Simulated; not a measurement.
# Zn4Th2, HSE06: a self-consistent calculation at fixed positions

Program: an electronic-structure code (development build), plane waves with its own PAW datasets. The cell is a known structure type with other elements put in, at an estimated volume. It was generated, and needn't be a real material.

## Input

Lengths are in Å, energies in eV and positions fractional. Keys for the starting density, mixing and convergence are left out.

```yaml
crystal:
  lattice:
    - [-2.265448, 3.578655, 3.884714]
    - [4.530896, 0.0, 0.0]
    - [2.265448, 3.578655, -3.884714]
  atoms:
    - { symbol: Zn, position: [0.2073, 0.1663, 0.8747] }
    - { symbol: Zn, position: [0.6253, 0.1663, 0.2927] }
    - { symbol: Zn, position: [0.7927, 0.8337, 0.1253] }
    - { symbol: Zn, position: [0.3747, 0.8337, 0.7073] }
    - { symbol: Th, position: [0.7781, 0.5281, 0.7219] }
    - { symbol: Th, position: [0.2219, 0.4719, 0.2781] }
kpoints:
  mp_grid: { grid: [2, 3, 2], shift: [0, 0, 0] }
magnetization:
  spin_polarized: false
scf:
  occupations: { method: fermi_dirac }
hamiltonian:
  pseudopotentials: { kind: paw }
  xc: hse06
basis:
  ecutwfc: 420
```

## Result

The hybrid ran on the mesh above. Its free energy and density were then corrected to a 4×5×4 mesh, by adding the change that a PBE run showed between the two meshes.

- Free energy: -39749.5020 eV per cell, -6624.9170 eV per atom (its zero depends on the PAW datasets)
- Valence electrons: 72
- k-points at the start of the run: 6
- Spin: not polarised

Electrons near each atom are the smooth valence density's integral over a sphere (radii in Å: Zn 1.40, Th 1.40). The spheres may overlap, only waves up to 11 Å⁻¹ are summed, and the values aren't ionic charges.

| Atom | Electrons |
|---|---|
| Zn 1 | 11.43 |
| Zn 2 | 11.43 |
| Zn 3 | 11.43 |
| Zn 4 | 11.43 |
| Th 5 | 8.49 |
| Th 6 | 8.49 |

Long-wave Fourier components of the smooth valence density, as the integral over the cell of the density times exp(-iG·r), in electrons:

| h k l | d, Å | Re | Im |
|---|---|---|---|
| 1 0 0 | 5.264 | -6.53 | 0.00 |
| 0 0 1 | 5.264 | 6.53 | 0.00 |
| 0 1 0 | 3.914 | 7.84 | 0.00 |
| 1 -1 -1 | 3.914 | 7.83 | 0.00 |
| 1 0 -1 | 3.885 | -8.12 | 0.00 |
| 1 0 1 | 3.579 | 22.0 | 0.00 |
| 1 1 0 | 2.727 | -9.14 | 0.00 |
| 2 -1 -1 | 2.727 | -9.13 | 0.00 |
| 0 1 -1 | 2.727 | 9.14 | 0.00 |
| 1 -1 -2 | 2.727 | 9.13 | 0.00 |
| 0 1 2 | 2.641 | 19.0 | 0.00 |
| 1 1 1 | 2.641 | 19.0 | 0.00 |
| 1 -1 1 | 2.641 | 19.0 | 0.00 |
| 2 -1 0 | 2.641 | 19.0 | 0.00 |

This state isn't known to be the ground state.
